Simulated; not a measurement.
# Hg2Br4Zn3Sb3, r2SCAN: a self-consistent calculation at fixed positions

Program: an electronic-structure code (development build), plane waves with its own PAW datasets. The cell is a stack of two films. It was generated, and needn't be a real material.

## Input

Lengths are in Å, energies in eV and positions fractional. Keys for the starting density, mixing and convergence are left out.

```yaml
crystal:
  lattice:
    - [3.886355, 0.035131, 0.026722]
    - [-0.737013, 3.718711, 0.106924]
    - [0.167354, 0.730233, 23.958848]
  atoms:
    - { symbol: Hg, position: [0.111507, 0.857891, 0.143978] }
    - { symbol: Hg, position: [0.433773, 0.53107, 0.443797] }
    - { symbol: Br, position: [0.840638, 0.136643, 0.069034] }
    - { symbol: Br, position: [0.724004, 0.257946, 0.368212] }
    - { symbol: Br, position: [0.200807, 0.850071, 0.520394] }
    - { symbol: Br, position: [0.419254, 0.598225, 0.223831] }
    - { symbol: Zn, position: [0.277029, 0.360761, 0.707442] }
    - { symbol: Zn, position: [0.277229, 0.338628, 0.843435] }
    - { symbol: Zn, position: [0.273398, 0.341908, 0.965115] }
    - { symbol: Sb, position: [0.78337, 0.852089, 0.648942] }
    - { symbol: Sb, position: [0.809837, 0.857213, 0.776079] }
    - { symbol: Sb, position: [0.7772, 0.857193, 0.901073] }
kpoints:
  mp_grid: { grid: [5, 5, 1], shift: [0.0, 0.0, 0.5] }
magnetization:
  spin_polarized: false
scf:
  occupations: { method: fermi_dirac }
  lower_state_search: "off"
hamiltonian:
  pseudopotentials: { kind: paw }
  xc: r2scan
basis:
  ecutwfc: 500
```

## Result

- Free energy: -68301.6492 eV per cell, -5691.8041 eV per atom (its zero depends on the PAW datasets)
- Energy extrapolated to zero smearing: -68301.5820 eV per cell
- Valence electrons: 149
- k-points at the start of the run: 13
- Spin: not polarised

Electrons near each atom are the smooth valence density's integral over a sphere (radii in Å: Hg 1.40, Br 1.40, Zn 1.40, Sb 1.40). The spheres may overlap, only waves up to 11 Å⁻¹ are summed, and the values aren't ionic charges.

| Atom | Electrons |
|---|---|
| Hg 1 | 18.57 |
| Hg 2 | 18.51 |
| Br 3 | 6.14 |
| Br 4 | 6.06 |
| Br 5 | 6.07 |
| Br 6 | 6.04 |
| Zn 7 | 11.06 |
| Zn 8 | 11.09 |
| Zn 9 | 10.94 |
| Sb 10 | 12.95 |
| Sb 11 | 13.03 |
| Sb 12 | 13.04 |

Long-wave Fourier components of the smooth valence density, as its integral over the cell times exp(-iG·r), in electrons:

| h k l | d, Å | Re | Im |
|---|---|---|---|
| 0 0 1 | 23.924 | 10.3 | 22.9 |
| 0 0 2 | 11.962 | -3.29 | 5.81 |
| 0 0 3 | 7.975 | -19.5 | -18.9 |
| 0 0 4 | 5.981 | -15.9 | 36.7 |
| 0 0 5 | 4.785 | -6.33 | -2.16 |
| 0 0 6 | 3.987 | 5.30 | 17.1 |
| 1 0 0 | 3.818 | 0.23 | -11.3 |
| 1 0 1 | 3.785 | 7.27 | -1.83 |
| 1 0 -1 | 3.756 | 30.6 | -6.70 |
| 0 1 0 | 3.720 | -0.52 | 14.3 |
| 0 1 1 | 3.710 | 18.4 | -1.20 |
| 1 0 2 | 3.664 | -13.2 | -28.8 |
| 0 1 -1 | 3.643 | 11.4 | -9.75 |
| 0 1 2 | 3.615 | 7.23 | -27.0 |

This state isn't known to be the ground state.
